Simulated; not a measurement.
# F3ReLa, a composed functional: a self-consistent calculation at fixed positions

Program: an electronic-structure code (development build), plane waves with its own PAW datasets. The cell is a known structure type with other elements put in, at an estimated volume. It was generated, and needn't be a real material.

## Input

Lengths are in Å, energies in eV and positions fractional. Keys for the starting density, mixing and convergence are left out.

```yaml
crystal:
  lattice:
    - [4.114594, 0.0, 0.0]
    - [0.0, 4.114594, 0.0]
    - [0.0, 0.0, 4.114594]
  atoms:
    - { symbol: F, position: [0.5, 0.5, 0.0] }
    - { symbol: F, position: [0.0, 0.5, 0.5] }
    - { symbol: F, position: [0.5, 0.0, 0.5] }
    - { symbol: Re, position: [0.5, 0.5, 0.5], spin: 2.0 }
    - { symbol: La, position: [0.0, 0.0, 0.0] }
kpoints:
  mp_grid: { grid: [5, 5, 5], shift: [0, 0, 0] }
magnetization:
  spin_polarized: true
scf:
  occupations: { method: fermi_dirac, width: 0.0204 }
hamiltonian:
  pseudopotentials: { kind: paw }
  xc: { exchange: pbe, correlation: pbe, exx: { coeff: 0.386 } }
basis:
  ecutwfc: 420
```

## Result

- Free energy: -19542.2808 eV per cell, -3908.4562 eV per atom (its zero depends on the PAW datasets)
- Energy extrapolated to zero smearing: -19542.2804 eV per cell
- Valence electrons: 47
- k-points at the start of the run: 10
- Spin: collinear
- Total spin moment of the cell: about -0.6 μB

Electrons near each atom are the smooth valence density's integral over a sphere (radii in Å: F 0.96, Re 1.40, La 1.40). The spheres may overlap, only waves up to 11 Å⁻¹ are summed, and the values aren't ionic charges. The spin moments are the program's own, from other spheres that don't overlap.

| Atom | Electrons | Spin moment, μB |
|---|---|---|
| F 1 | 6.85 | -0.01 |
| F 2 | 6.85 | -0.01 |
| F 3 | 6.85 | -0.01 |
| Re 4 | 14.17 | 0.02 |
| La 5 | 8.10 | -0.21 |

Long-wave Fourier components of the smooth valence density, as its integral over the cell times exp(-iG·r), in electrons:

| h k l | d, Å | Re | Im |
|---|---|---|---|
| 0 0 1 | 4.115 | -10.9 | 0.00 |
| 0 1 0 | 4.115 | -10.9 | 0.00 |
| 1 0 0 | 4.115 | -10.9 | 0.00 |
| 0 1 1 | 2.909 | 6.46 | 0.00 |
| 0 1 -1 | 2.909 | 6.46 | 0.00 |
| 1 0 1 | 2.909 | 6.46 | 0.00 |
| 1 0 -1 | 2.909 | 6.46 | 0.00 |
| 1 1 0 | 2.909 | 6.46 | 0.00 |
| 1 -1 0 | 2.909 | 6.46 | 0.00 |
| 1 1 1 | 2.376 | 10.2 | 0.00 |
| 1 1 -1 | 2.376 | 10.2 | 0.00 |
| 1 -1 1 | 2.376 | 10.2 | 0.00 |
| 1 -1 -1 | 2.376 | 10.2 | 0.00 |
| 0 0 2 | 2.057 | 18.7 | 0.00 |

This state isn't known to be the ground state.
